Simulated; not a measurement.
# PdS2O8Na2, r2SCAN: a self-consistent calculation at fixed positions

Program: an electronic-structure code (development build), plane waves with its own PAW datasets. The cell is a known structure type with other elements put in, then strained and with its atoms displaced. It was generated, and needn't be a real material.

## Input

Lengths are in Å, energies in eV and positions fractional. Keys for the starting density, mixing and convergence are left out.

```yaml
crystal:
  lattice:
    - [4.832315, 0.008577, -0.138295]
    - [1.937838, 5.668323, 0.016459]
    - [0.284235, 2.019633, 6.973715]
  atoms:
    - { symbol: Pd, position: [0.502019, 0.996441, 0.498541] }
    - { symbol: S, position: [0.133552, 0.667802, 0.71634] }
    - { symbol: S, position: [0.887026, 0.319036, 0.287122] }
    - { symbol: O, position: [0.267848, 0.774596, 0.516562] }
    - { symbol: O, position: [0.743975, 0.210001, 0.497555] }
    - { symbol: O, position: [0.092214, 0.879823, 0.871045] }
    - { symbol: O, position: [0.89394, 0.138002, 0.139178] }
    - { symbol: O, position: [0.274205, 0.424256, 0.813658] }
    - { symbol: O, position: [0.720045, 0.5938, 0.19662] }
    - { symbol: O, position: [0.178204, 0.315436, 0.341721] }
    - { symbol: O, position: [0.776409, 0.6886, 0.653433] }
    - { symbol: Na, position: [0.796845, 0.27594, 0.799582] }
    - { symbol: Na, position: [0.210113, 0.744566, 0.178508] }
kpoints:
  mp_grid: { grid: [4, 4, 3], shift: [0.5, 0.0, 0.0] }
magnetization:
  spin_polarized: false
scf:
  occupations: { method: fermi_dirac }
  lower_state_search: "off"
hamiltonian:
  pseudopotentials: { kind: paw }
  xc: r2scan
basis:
  ecutwfc: 500
```

## Result

- Free energy: -16317.8294 eV per cell, -1255.2176 eV per atom (its zero depends on the PAW datasets)
- Energy extrapolated to zero smearing: -16317.8294 eV per cell
- Valence electrons: 96
- k-points at the start of the run: 24
- Spin: not polarised

Electrons near each atom are the smooth valence density's integral over a sphere (radii in Å: Pd 1.40, S 1.32, O 0.95, Na 1.40). The spheres may overlap, only waves up to 11 Å⁻¹ are summed, and the values aren't ionic charges.

| Atom | Electrons |
|---|---|
| Pd 1 | 17.60 |
| S 2 | 7.94 |
| S 3 | 8.21 |
| O 4 | 5.78 |
| O 5 | 5.71 |
| O 6 | 5.52 |
| O 7 | 5.63 |
| O 8 | 6.05 |
| O 9 | 5.83 |
| O 10 | 5.98 |
| O 11 | 5.70 |
| Na 12 | 8.36 |
| Na 13 | 8.38 |

Long-wave Fourier components of the smooth valence density, as its integral over the cell times exp(-iG·r), in electrons:

| h k l | d, Å | Re | Im |
|---|---|---|---|
| 0 0 1 | 6.953 | -18.3 | 0.30 |
| 0 1 0 | 5.422 | 6.14 | 0.64 |
| 0 1 1 | 5.043 | -15.3 | -0.56 |
| 1 0 0 | 4.555 | 4.16 | 0.72 |
| 1 1 0 | 4.260 | 8.17 | -2.65 |
| 1 0 -1 | 3.970 | 20.2 | -0.99 |
| 1 1 1 | 3.897 | 9.12 | 2.02 |
| 0 1 -1 | 3.777 | -10.6 | 1.51 |
| 1 0 1 | 3.668 | 15.2 | -2.42 |
| 0 0 2 | 3.476 | -4.76 | -1.48 |
| 1 1 -1 | 3.415 | 27.4 | 0.00 |
| 0 1 2 | 3.410 | 41.3 | 1.21 |
| 1 -1 -1 | 3.026 | 11.2 | -1.78 |
| 1 -1 0 | 3.024 | -24.0 | 2.61 |

This state isn't known to be the ground state.
